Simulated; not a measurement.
# Ru2Ce2Si2, PBE: a self-consistent calculation at fixed positions

Program: an electronic-structure code (development build), plane waves with its own PAW datasets. The cell matches entry 1536468 of the Crystallography Open Database, at 0.980 times its volume per atom.

## Input

Lengths are in Å, energies in eV and positions fractional. Keys for the starting density, mixing and convergence are left out.

```yaml
crystal:
  lattice:
    - [4.16919777, 0.0, 0.0]
    - [0.0, 4.16919777, 0.0]
    - [0.0, 0.0, 6.84833201]
  atoms:
    - { symbol: Ru, position: [0.75, 0.25, 0.0] }
    - { symbol: Ru, position: [0.25, 0.75, 0.0] }
    - { symbol: Ce, position: [0.25, 0.25, 0.676] }
    - { symbol: Ce, position: [0.75, 0.75, 0.324] }
    - { symbol: Si, position: [0.25, 0.25, 0.173] }
    - { symbol: Si, position: [0.75, 0.75, 0.827] }
kpoints:
  mp_grid: { grid: [4, 4, 3], shift: [0.5, 0.5, 0.0] }
magnetization:
  spin_polarized: true
scf:
  occupations: { method: fermi_dirac }
hamiltonian:
  pseudopotentials: { kind: paw }
  xc: pbe
basis:
  ecutwfc: 420
```

## Result

- Free energy: -26184.7687 eV per cell, -4364.1281 eV per atom (its zero depends on the PAW datasets)
- Energy extrapolated to zero smearing: -26184.5908 eV per cell
- Valence electrons: 64
- k-points at the start of the run: 6
- Spin: collinear
- Total spin moment of the cell: about 1.5 μB

Electrons near each atom are the smooth valence density's integral over a sphere (radii in Å: Ru 1.40, Ce 1.40, Si 1.40). The spheres may overlap, only waves up to 11 Å⁻¹ are summed, and the values aren't ionic charges. The spin moments are the program's own, from other spheres that don't overlap.

| Atom | Electrons | Spin moment, μB |
|---|---|---|
| Ru 1 | 15.53 | -0.03 |
| Ru 2 | 15.53 | -0.03 |
| Ce 3 | 9.39 | 0.62 |
| Ce 4 | 9.39 | 0.62 |
| Si 5 | 3.89 | -0.01 |
| Si 6 | 3.89 | -0.01 |

Long-wave Fourier components of the smooth valence density, as its integral over the cell times exp(-iG·r), in electrons:

| h k l | d, Å | Re | Im |
|---|---|---|---|
| 0 0 1 | 6.848 | 23.2 | 0.00 |
| 0 1 1 | 3.561 | 7.63 | 0.00 |
| 0 1 -1 | 3.561 | -7.63 | 0.00 |
| 1 0 1 | 3.561 | 7.63 | 0.00 |
| 1 0 -1 | 3.561 | -7.63 | 0.00 |
| 0 0 2 | 3.424 | 12.9 | 0.00 |
| 1 1 0 | 2.948 | 8.14 | 0.00 |
| 1 -1 0 | 2.948 | -8.14 | 0.00 |
| 1 1 1 | 2.708 | 20.1 | 0.00 |
| 1 1 -1 | 2.708 | 20.1 | 0.00 |
| 1 -1 1 | 2.708 | -20.1 | 0.00 |
| 1 -1 -1 | 2.708 | -20.1 | 0.00 |
| 0 1 2 | 2.646 | -6.80 | 0.00 |
| 0 1 -2 | 2.646 | 6.80 | 0.00 |

This state isn't known to be the ground state. An open f shell has many self-consistent states, and a run often ends in a higher one.
